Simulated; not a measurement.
# V5Ni4P4, r2SCAN: a self-consistent calculation at fixed positions

Program: an electronic-structure code (development build), plane waves with its own PAW datasets. The cell is a known structure type with other elements put in, then strained and with its atoms displaced. It was generated, and needn't be a real material.

## Input

Lengths are in Å, energies in eV and positions fractional. Keys for the starting density, mixing and convergence are left out.

```yaml
crystal:
  lattice:
    - [-0.051356, -0.038665, 3.486486]
    - [5.025693, -4.982473, 1.725362]
    - [5.024908, 4.930333, -1.870068]
  atoms:
    - { symbol: V, position: [0.513022, 0.996559, 0.972094] }
    - { symbol: V, position: [0.154325, 0.071895, 0.343237] }
    - { symbol: V, position: [0.192724, 0.64945, 0.018808] }
    - { symbol: V, position: [0.925485, 0.917867, 0.705854] }
    - { symbol: V, position: [0.738462, 0.326929, 0.902156] }
    - { symbol: Ni, position: [0.368177, 0.708694, 0.464997] }
    - { symbol: Ni, position: [0.187967, 0.512288, 0.693697] }
    - { symbol: Ni, position: [0.627505, 0.317078, 0.53175] }
    - { symbol: Ni, position: [0.900192, 0.466777, 0.305912] }
    - { symbol: P, position: [0.207805, 0.205815, 0.671552] }
    - { symbol: P, position: [0.396723, 0.310808, 0.196847] }
    - { symbol: P, position: [0.816476, 0.751821, 0.323991] }
    - { symbol: P, position: [0.532183, 0.666172, 0.812859] }
kpoints:
  mp_grid: { grid: [6, 3, 3], shift: [0.0, 0.0, 0.0] }
magnetization:
  spin_polarized: false
scf:
  occupations: { method: fermi_dirac }
  lower_state_search: "off"
hamiltonian:
  pseudopotentials: { kind: paw }
  xc: r2scan
basis:
  ecutwfc: 500
```

## Result

- Free energy: -41007.2585 eV per cell, -3154.4045 eV per atom (its zero depends on the PAW datasets)
- Energy extrapolated to zero smearing: -41007.0941 eV per cell
- Valence electrons: 157
- k-points at the start of the run: 28
- Spin: not polarised

Electrons near each atom are the smooth valence density's integral over a sphere (radii in Å: V 1.40, Ni 1.38, P 1.39). The spheres may overlap, only waves up to 11 Å⁻¹ are summed, and the values aren't ionic charges.

| Atom | Electrons |
|---|---|
| V 1 | 12.04 |
| V 2 | 11.93 |
| V 3 | 12.39 |
| V 4 | 12.13 |
| V 5 | 12.29 |
| Ni 6 | 18.44 |
| Ni 7 | 18.72 |
| Ni 8 | 18.41 |
| Ni 9 | 18.39 |
| P 10 | 5.48 |
| P 11 | 5.00 |
| P 12 | 5.72 |
| P 13 | 6.05 |

Long-wave Fourier components of the smooth valence density, as its integral over the cell times exp(-iG·r), in electrons:

| h k l | d, Å | Re | Im |
|---|---|---|---|
| 0 1 0 | 7.080 | -27.1 | -1.38 |
| 0 0 1 | 7.003 | -22.6 | 8.55 |
| 0 1 1 | 5.024 | 11.9 | 2.76 |
| 0 1 -1 | 4.936 | 12.5 | 1.87 |
| 0 2 0 | 3.540 | 9.79 | 5.57 |
| 0 0 2 | 3.502 | 7.54 | 14.2 |
| 1 0 -1 | 3.323 | -1.59 | 9.58 |
| 1 1 -1 | 3.309 | 13.0 | -3.88 |
| 1 0 0 | 3.263 | 1.63 | -8.17 |
| 1 1 0 | 3.263 | 18.9 | 4.11 |
| 0 2 1 | 3.182 | 0.15 | -3.39 |
| 0 1 2 | 3.161 | 6.58 | 8.05 |
| 0 2 -1 | 3.137 | 20.7 | -6.04 |
| 0 1 -2 | 3.117 | 5.26 | 0.41 |

This state isn't known to be the ground state.
